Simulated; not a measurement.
# K4Br3, a composed functional: a self-consistent calculation at fixed positions

Program: an electronic-structure code (development build), plane waves with its own PAW datasets. The cell is a crystal's, with a point defect. It was generated, and needn't be a real material.

## Input

Lengths are in Å, energies in eV and positions fractional. Keys for the starting density, mixing and convergence are left out.

```yaml
crystal:
  lattice:
    - [-3.318843, 6.836236, 3.040614]
    - [3.628862, -3.573341, 6.701695]
    - [3.171858, 3.298968, 0.091315]
  atoms:
    - { symbol: K, position: [0.013732, 0.021516, 0.01202] }
    - { symbol: K, position: [0.961898, 0.51583, 0.453626] }
    - { symbol: K, position: [0.478714, 0.721702, 0.802666] }
    - { symbol: K, position: [0.532061, 0.283782, 0.405023] }
    - { symbol: Br, position: [0.222106, 0.337325, 0.952957] }
    - { symbol: Br, position: [0.790215, 0.130264, 0.598648] }
    - { symbol: Br, position: [0.721786, 0.627266, 0.221642] }
kpoints:
  mp_grid: { grid: [3, 3, 4], shift: [0.0, 0.5, 0.0] }
magnetization:
  spin_polarized: false
scf:
  occupations: { method: fermi_dirac, width: 0.089 }
  lower_state_search: "off"
hamiltonian:
  pseudopotentials: { kind: paw }
  xc: { exchange: r2scan, correlation: pbesol }
total_charge: -2
basis:
  ecutwfc: 500
```

## Result

- Free energy: -14580.9081 eV per cell, -2082.9869 eV per atom (its zero depends on the PAW datasets)
- Energy extrapolated to zero smearing: -14580.8675 eV per cell
- Valence electrons: 59
- k-points at the start of the run: 19
- Spin: not polarised

Electrons near each atom are the smooth valence density's integral over a sphere (radii in Å: K 1.40, Br 1.40). The spheres may overlap, only waves up to 11 Å⁻¹ are summed, and the values aren't ionic charges.

| Atom | Electrons |
|---|---|
| K 1 | 7.92 |
| K 2 | 7.90 |
| K 3 | 7.87 |
| K 4 | 7.91 |
| Br 5 | 6.23 |
| Br 6 | 6.21 |
| Br 7 | 6.25 |

Long-wave Fourier components of the smooth valence density, as its integral over the cell times exp(-iG·r), in electrons:

| h k l | d, Å | Re | Im |
|---|---|---|---|
| 0 1 0 | 8.149 | -6.34 | -5.52 |
| 1 0 0 | 7.485 | 1.50 | 7.37 |
| 1 -1 0 | 6.363 | 6.66 | 3.15 |
| 1 1 0 | 4.932 | 1.74 | -2.71 |
| 1 0 1 | 4.440 | 8.44 | -13.8 |
| 0 0 1 | 4.305 | -1.69 | -0.46 |
| 0 2 0 | 4.074 | -1.88 | -7.28 |
| 1 -2 0 | 4.027 | 10.8 | 5.08 |
| 1 -1 1 | 3.988 | 2.30 | 6.32 |
| 0 1 1 | 3.962 | 4.51 | 9.81 |
| 1 1 1 | 3.816 | 6.07 | -2.57 |
| 2 -1 0 | 3.779 | 3.54 | -3.40 |
| 2 0 0 | 3.742 | 11.0 | 0.07 |
| 0 1 -1 | 3.668 | 10.4 | 0.21 |

This state isn't known to be the ground state.
